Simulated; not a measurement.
# In2Ag2Se4, PBE: a self-consistent calculation at fixed positions

Program: an electronic-structure code (development build), plane waves with its own PAW datasets. The cell is a known structure type with other elements put in, then strained and with its atoms displaced. It was generated, and needn't be a real material. It carries a charge of -1 e.

## Input

Lengths are in Å, energies in eV and positions fractional. Keys for the starting density, mixing and convergence are left out.

```yaml
crystal:
  lattice:
    - [0.029232, 6.17189, -0.098035]
    - [6.033662, 0.029232, -0.057546]
    - [3.08628, 3.193974, -5.799954]
  atoms:
    - { symbol: In, position: [0.515842, 0.526575, 0.963021] }
    - { symbol: In, position: [0.242995, 0.732363, 0.566257] }
    - { symbol: Ag, position: [0.024049, 0.025906, 0.015492] }
    - { symbol: Ag, position: [0.725645, 0.191068, 0.533782] }
    - { symbol: Se, position: [0.391955, 0.356047, 0.763269] }
    - { symbol: Se, position: [0.624763, 0.096363, 0.250562] }
    - { symbol: Se, position: [0.879625, 0.860412, 0.744193] }
    - { symbol: Se, position: [0.147349, 0.629964, 0.222904] }
kpoints:
  mp_grid: { grid: [4, 4, 3], shift: [0.5, 0.0, 0.0] }
magnetization:
  spin_polarized: false
scf:
  occupations: { method: cold, width: 0.0331 }
  lower_state_search: "off"
hamiltonian:
  pseudopotentials: { kind: paw }
  xc: pbe
total_charge: -1
basis:
  ecutwfc: 420
```

## Result

- Free energy: -48244.9096 eV per cell, -6030.6137 eV per atom (its zero depends on the PAW datasets)
- Energy extrapolated to zero smearing: -48244.9095 eV per cell
- Valence electrons: 129
- k-points at the start of the run: 24
- Spin: not polarised

Electrons near each atom are the smooth valence density's integral over a sphere (radii in Å: In 1.40, Ag 1.40, Se 1.40). The spheres may overlap, only waves up to 11 Å⁻¹ are summed, and the values aren't ionic charges.

| Atom | Electrons |
|---|---|
| In 1 | 11.71 |
| In 2 | 11.69 |
| Ag 3 | 18.27 |
| Ag 4 | 18.18 |
| Se 5 | 15.37 |
| Se 6 | 15.18 |
| Se 7 | 15.41 |
| Se 8 | 15.11 |

Long-wave Fourier components of the smooth valence density, as the integral over the cell of the density times exp(-iG·r), in electrons:

| h k l | d, Å | Re | Im |
|---|---|---|---|
| 0 0 1 | 5.719 | 3.96 | 8.79 |
| 1 0 1 | 5.504 | 6.58 | -14.2 |
| 0 1 1 | 5.378 | -0.76 | 0.01 |
| 1 0 0 | 5.359 | 1.55 | 3.82 |
| 0 1 0 | 5.295 | 12.8 | -3.78 |
| 1 1 1 | 4.333 | -0.34 | -6.78 |
| 1 -1 0 | 4.294 | 0.11 | 4.06 |
| 1 1 2 | 3.515 | 44.9 | -56.3 |
| 1 -1 1 | 3.448 | 47.8 | 38.2 |
| 1 -1 -1 | 3.419 | 34.6 | -43.4 |
| 1 1 0 | 3.395 | 40.1 | 48.4 |
| 1 0 2 | 3.291 | 3.70 | -4.90 |
| 0 1 2 | 3.251 | 12.1 | -14.6 |
| 1 0 -1 | 3.198 | 8.73 | -6.63 |

This state isn't known to be the ground state.
